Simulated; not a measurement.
# Sn2Lu2Pd4, r2SCAN: a self-consistent calculation at fixed positions

Program: an electronic-structure code (development build), plane waves with its own PAW datasets. The cell is strained, with displaced atoms. It was generated, and needn't be a real material.

## Input

Lengths are in Å, energies in eV and positions fractional. Keys for the starting density, mixing and convergence are left out.

```yaml
crystal:
  lattice:
    - [-3.280237, 0.137038, 3.40745]
    - [3.180063, -0.005728, 3.307276]
    - [-0.142766, 6.701966, 0.13131]
  atoms:
    - { symbol: Sn, position: [0.005581, 0.99168, 0.493698] }
    - { symbol: Sn, position: [0.508967, 0.499681, 0.010031] }
    - { symbol: Lu, position: [0.004508, 0.998393, 0.001421] }
    - { symbol: Lu, position: [0.494677, 0.500691, 0.501845] }
    - { symbol: Pd, position: [0.016038, 0.508309, 0.256055] }
    - { symbol: Pd, position: [0.497573, 0.002375, 0.742535] }
    - { symbol: Pd, position: [0.999063, 0.501267, 0.748911] }
    - { symbol: Pd, position: [0.486911, 0.002579, 0.249339] }
kpoints:
  mp_grid: { grid: [4, 4, 3], shift: [0.5, 0.5, 0.0] }
magnetization:
  spin_polarized: false
scf:
  occupations: { method: fermi_dirac, width: 0.0234 }
  lower_state_search: "off"
hamiltonian:
  pseudopotentials: { kind: paw }
  xc: r2scan
basis:
  ecutwfc: 500
```

## Result

- Free energy: -69514.6543 eV per cell, -8689.3318 eV per atom (its zero depends on the PAW datasets)
- Energy extrapolated to zero smearing: -69514.6521 eV per cell
- Valence electrons: 150
- k-points at the start of the run: 24
- Spin: not polarised

Electrons near each atom are the smooth valence density's integral over a sphere (radii in Å: Sn 1.40, Lu 1.40, Pd 1.40). The spheres may overlap, only waves up to 11 Å⁻¹ are summed, and the values aren't ionic charges.

| Atom | Electrons |
|---|---|
| Sn 1 | 12.38 |
| Sn 2 | 12.36 |
| Lu 3 | 22.97 |
| Lu 4 | 23.00 |
| Pd 5 | 17.46 |
| Pd 6 | 17.41 |
| Pd 7 | 17.42 |
| Pd 8 | 17.46 |

Long-wave Fourier components of the smooth valence density, as its integral over the cell times exp(-iG·r), in electrons:

| h k l | d, Å | Re | Im |
|---|---|---|---|
| 0 0 1 | 6.694 | -1.45 | -1.20 |
| 1 0 0 | 4.720 | -0.02 | -3.96 |
| 0 1 0 | 4.585 | -0.01 | 1.28 |
| 1 0 1 | 3.967 | 17.0 | 0.95 |
| 0 1 -1 | 3.790 | 18.7 | -0.22 |
| 0 1 1 | 3.775 | 19.9 | -0.64 |
| 1 0 -1 | 3.756 | 21.5 | 1.16 |
| 1 1 0 | 3.354 | 3.79 | 0.99 |
| 0 0 2 | 3.347 | 3.62 | -1.68 |
| 1 -1 0 | 3.227 | 3.65 | -2.45 |
| 1 1 1 | 3.046 | 1.99 | -2.45 |
| 1 -1 1 | 2.956 | 0.87 | -1.93 |
| 1 1 -1 | 2.954 | 0.03 | -0.52 |
| 1 -1 -1 | 2.860 | 1.12 | -0.25 |

This state isn't known to be the ground state.
